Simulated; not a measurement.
# CdCrF6, r2SCAN +U: a self-consistent calculation at fixed positions

Program: an electronic-structure code (development build), plane waves with its own PAW datasets. The cell matches entry 1525283 of the Crystallography Open Database, at 1.015 times its volume per atom.

## Input

Lengths are in Å, energies in eV and positions fractional. Keys for the starting density, mixing and convergence are left out.

```yaml
crystal:
  lattice:
    - [2.58287507, 1.49122342, 4.71517411]
    - [-2.58287507, 1.49122342, 4.71517411]
    - [0.0, -2.98244684, 4.71517411]
  atoms:
    - { symbol: Cd, position: [0.5, 0.5, 0.5] }
    - { symbol: Cr, position: [0.0, 0.0, 0.0] }
    - { symbol: F, position: [0.22, 0.63, 0.925] }
    - { symbol: F, position: [0.925, 0.22, 0.63] }
    - { symbol: F, position: [0.63, 0.925, 0.22] }
    - { symbol: F, position: [0.78, 0.37, 0.075] }
    - { symbol: F, position: [0.075, 0.78, 0.37] }
    - { symbol: F, position: [0.37, 0.075, 0.78] }
kpoints:
  mp_grid: { grid: [4, 4, 4], shift: [0.0, 0.0, 0.0] }
magnetization:
  spin_polarized: true
scf:
  occupations: { method: fermi_dirac }
hamiltonian:
  pseudopotentials: { kind: paw }
  xc: r2scan
  hubbard:
    projectors: all-electron-ortho-atomic
    sites: [{ species: Cr, l: d, u_eff: 4.57 }]
basis:
  ecutwfc: 500
```

## Result

- Free energy: -16509.8368 eV per cell, -2063.7296 eV per atom (its zero depends on the PAW datasets)
- Energy extrapolated to zero smearing: -16509.8368 eV per cell
- Valence electrons: 76
- k-points at the start of the run: 14
- Spin: collinear
- Total spin moment of the cell: about 2.0 μB

Electrons near each atom are the smooth valence density's integral over a sphere (radii in Å: Cd 1.40, Cr 1.40, F 0.96). The spheres may overlap, only waves up to 11 Å⁻¹ are summed, and the values aren't ionic charges. The spin moments are the program's own, from other spheres that don't overlap.

| Atom | Electrons | Spin moment, μB |
|---|---|---|
| Cd 1 | 18.51 | 0.00 |
| Cr 2 | 14.64 | 1.75 |
| F 3 | 6.74 | -0.02 |
| F 4 | 6.74 | -0.02 |
| F 5 | 6.74 | -0.02 |
| F 6 | 6.74 | -0.02 |
| F 7 | 6.74 | -0.02 |
| F 8 | 6.74 | -0.02 |

Eigenvalues of the Hubbard occupation matrices (spin up; spin down):

- Cr 2 3d: 0.26 0.34 0.34 0.97 0.97; 0.11 0.11 0.15 0.27 0.27

Long-wave Fourier components of the smooth valence density, as its integral over the cell times exp(-iG·r), in electrons:

| h k l | d, Å | Re | Im |
|---|---|---|---|
| 1 1 1 | 4.715 | 0.72 | 0.00 |
| 0 1 0 | 4.265 | -0.26 | 0.00 |
| 1 0 0 | 4.265 | -0.26 | 0.00 |
| 0 0 1 | 4.265 | -0.26 | 0.00 |
| 0 1 1 | 3.781 | 28.4 | 0.00 |
| 1 0 1 | 3.781 | 28.4 | 0.00 |
| 1 1 0 | 3.781 | 28.4 | 0.00 |
| 1 2 1 | 2.774 | 19.9 | 0.00 |
| 1 1 2 | 2.774 | 19.9 | 0.00 |
| 2 1 1 | 2.774 | 19.9 | 0.00 |
| 0 1 -1 | 2.583 | 6.20 | 0.00 |
| 1 0 -1 | 2.583 | 6.20 | 0.00 |
| 1 -1 0 | 2.583 | 6.20 | 0.00 |
| 1 2 2 | 2.391 | -6.62 | 0.00 |

This state isn't known to be the ground state.
